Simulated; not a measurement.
# O3VYb, r2SCAN with spin-orbit coupling: a self-consistent calculation at fixed positions

Program: an electronic-structure code (development build), plane waves with its own PAW datasets. The cell is a known structure type with other elements put in, at an estimated volume. It was generated, and needn't be a real material.

## Input

Lengths are in Å, energies in eV and positions fractional. Keys for the starting density, mixing and convergence are left out.

```yaml
crystal:
  lattice:
    - [3.745651, 0.0, 0.0]
    - [0.0, 3.745651, 0.0]
    - [0.0, 0.0, 3.745651]
  atoms:
    - { symbol: O, position: [0.5, 0.5, 0.0] }
    - { symbol: O, position: [0.0, 0.5, 0.5] }
    - { symbol: O, position: [0.5, 0.0, 0.5] }
    - { symbol: V, position: [0.5, 0.5, 0.5], spin: 2, spin_axis: [0.05077, 0.38239, 0.9226] }
    - { symbol: Yb, position: [0.0, 0.0, 0.0], spin: 1, spin_axis: [0.05077, 0.38239, 0.9226] }
kpoints:
  mp_grid: { grid: [5, 5, 5], shift: [0.5, 0.5, 0.5] }
magnetization:
  noncollinear: true
  spin_orbit: true
scf:
  occupations: { method: fermi_dirac }
hamiltonian:
  pseudopotentials: { kind: paw_fr }
  xc: r2scan
basis:
  ecutwfc: 500
```

## Result

- Free energy: -18411.0265 eV per cell, -3682.2053 eV per atom (its zero depends on the PAW datasets)
- Energy extrapolated to zero smearing: -18410.9384 eV per cell
- Valence electrons: 55
- k-points at the start of the run: 63
- Spin: spinor wavefunctions
- Total spin moment of the cell: about (0.1, 0.4, 1.1) μB

Electrons near each atom are the smooth valence density's integral over a sphere (radii in Å: O 0.95, V 1.40, Yb 1.40). The spheres may overlap, only waves up to 11 Å⁻¹ are summed, and the values aren't ionic charges. The spin moments are the program's own, under a smooth weight round each atom that overlaps its neighbours', so an atom can show some of a neighbour's spin and they needn't add up to the total.

| Atom | Electrons | Spin moment (x, y, z), μB |
|---|---|---|
| O 1 | 5.84 | 0.01, 0.07, 0.16 |
| O 2 | 5.84 | 0.01, 0.07, 0.16 |
| O 3 | 5.84 | 0.01, 0.07, 0.16 |
| V 4 | 14.11 | 0.06, 0.43, 1.04 |
| Yb 5 | 21.94 | -0.01, -0.06, -0.14 |

Long-wave Fourier components of the smooth valence density, as the integral over the cell of the density times exp(-iG·r), in electrons:

| h k l | d, Å | Re | Im |
|---|---|---|---|
| 0 0 1 | 3.746 | 3.88 | 0.00 |
| 0 1 0 | 3.746 | 3.88 | 0.00 |
| 1 0 0 | 3.746 | 3.88 | 0.00 |
| 0 1 1 | 2.649 | 18.5 | 0.00 |
| 0 1 -1 | 2.649 | 18.5 | 0.00 |
| 1 0 1 | 2.649 | 18.5 | 0.00 |
| 1 0 -1 | 2.649 | 18.5 | 0.00 |
| 1 1 0 | 2.649 | 18.5 | 0.00 |
| 1 -1 0 | 2.649 | 18.5 | 0.00 |
| 1 1 1 | 2.163 | 16.9 | 0.00 |
| 1 1 -1 | 2.163 | 16.9 | 0.00 |
| 1 -1 1 | 2.163 | 16.9 | 0.00 |
| 1 -1 -1 | 2.163 | 16.9 | 0.00 |
| 0 0 2 | 1.873 | 24.6 | 0.00 |

This state isn't known to be the ground state.
